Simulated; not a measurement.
# S2Au3Cs, a composed functional: a self-consistent calculation at fixed positions

Program: an electronic-structure code (development build), plane waves with its own PAW datasets. The cell matches entry 1510489 of the Crystallography Open Database, at 0.971 times its volume per atom.

## Input

Lengths are in Å, energies in eV and positions fractional. Keys for the starting density, mixing and convergence are left out.

```yaml
crystal:
  lattice:
    - [6.132093, 0.0, 0.0]
    - [-3.066047, 5.310549, 0.0]
    - [0.0, 0.0, 5.030852]
  atoms:
    - { symbol: S, position: [0.6667, 0.3333, 0.293] }
    - { symbol: S, position: [0.3333, 0.6667, 0.707] }
    - { symbol: Au, position: [0.5, 0.0, 0.0] }
    - { symbol: Au, position: [0.0, 0.5, 0.0] }
    - { symbol: Au, position: [0.5, 0.5, 0.0] }
    - { symbol: Cs, position: [0.0, 0.0, 0.5] }
kpoints:
  mp_grid: { grid: [2, 2, 3], shift: [0, 0, 0] }
magnetization:
  spin_polarized: false
scf:
  occupations: { method: fermi_dirac }
hamiltonian:
  pseudopotentials: { kind: paw }
  xc:
    exchange: pbe
    correlation: pbe
    exx: { coeff: 0.247, omega: 0.27 }
basis:
  ecutwfc: 420
```

## Result

The hybrid ran on the mesh above. Its free energy and density were then corrected to a 4×4×4 mesh, by adding the change that a PBE run showed between the two meshes.

- Free energy: -46940.4279 eV per cell, -7823.4047 eV per atom (its zero depends on the PAW datasets)
- Valence electrons: 78
- k-points at the start of the run: 6
- Spin: not polarised

Electrons near each atom are the smooth valence density's integral over a sphere (radii in Å: S 1.32, Au 1.40, Cs 1.40). The spheres may overlap, only waves up to 11 Å⁻¹ are summed, and the values aren't ionic charges.

| Atom | Electrons |
|---|---|
| S 1 | 5.62 |
| S 2 | 5.62 |
| Au 3 | 18.02 |
| Au 4 | 18.02 |
| Au 5 | 18.02 |
| Cs 6 | 6.69 |

Long-wave Fourier components of the smooth valence density, as the integral over the cell of the density times exp(-iG·r), in electrons:

| h k l | d, Å | Re | Im |
|---|---|---|---|
| 1 -1 0 | 5.311 | -14.7 | 0.00 |
| 0 1 0 | 5.311 | -14.7 | 0.00 |
| 1 0 0 | 5.311 | -14.7 | 0.00 |
| 0 0 1 | 5.031 | 39.2 | 0.00 |
| 1 -1 1 | 3.652 | -22.4 | 0.00 |
| 1 -1 -1 | 3.652 | -11.1 | 0.00 |
| 0 1 1 | 3.652 | -22.4 | 0.00 |
| 0 1 -1 | 3.652 | -11.1 | 0.00 |
| 1 0 1 | 3.652 | -11.1 | 0.00 |
| 1 0 -1 | 3.652 | -22.4 | 0.00 |
| 1 -2 0 | 3.066 | -3.53 | 0.00 |
| 2 -1 0 | 3.066 | -3.53 | 0.00 |
| 1 1 0 | 3.066 | -3.53 | 0.00 |
| 2 -2 0 | 2.655 | 31.5 | 0.00 |

This state isn't known to be the ground state.
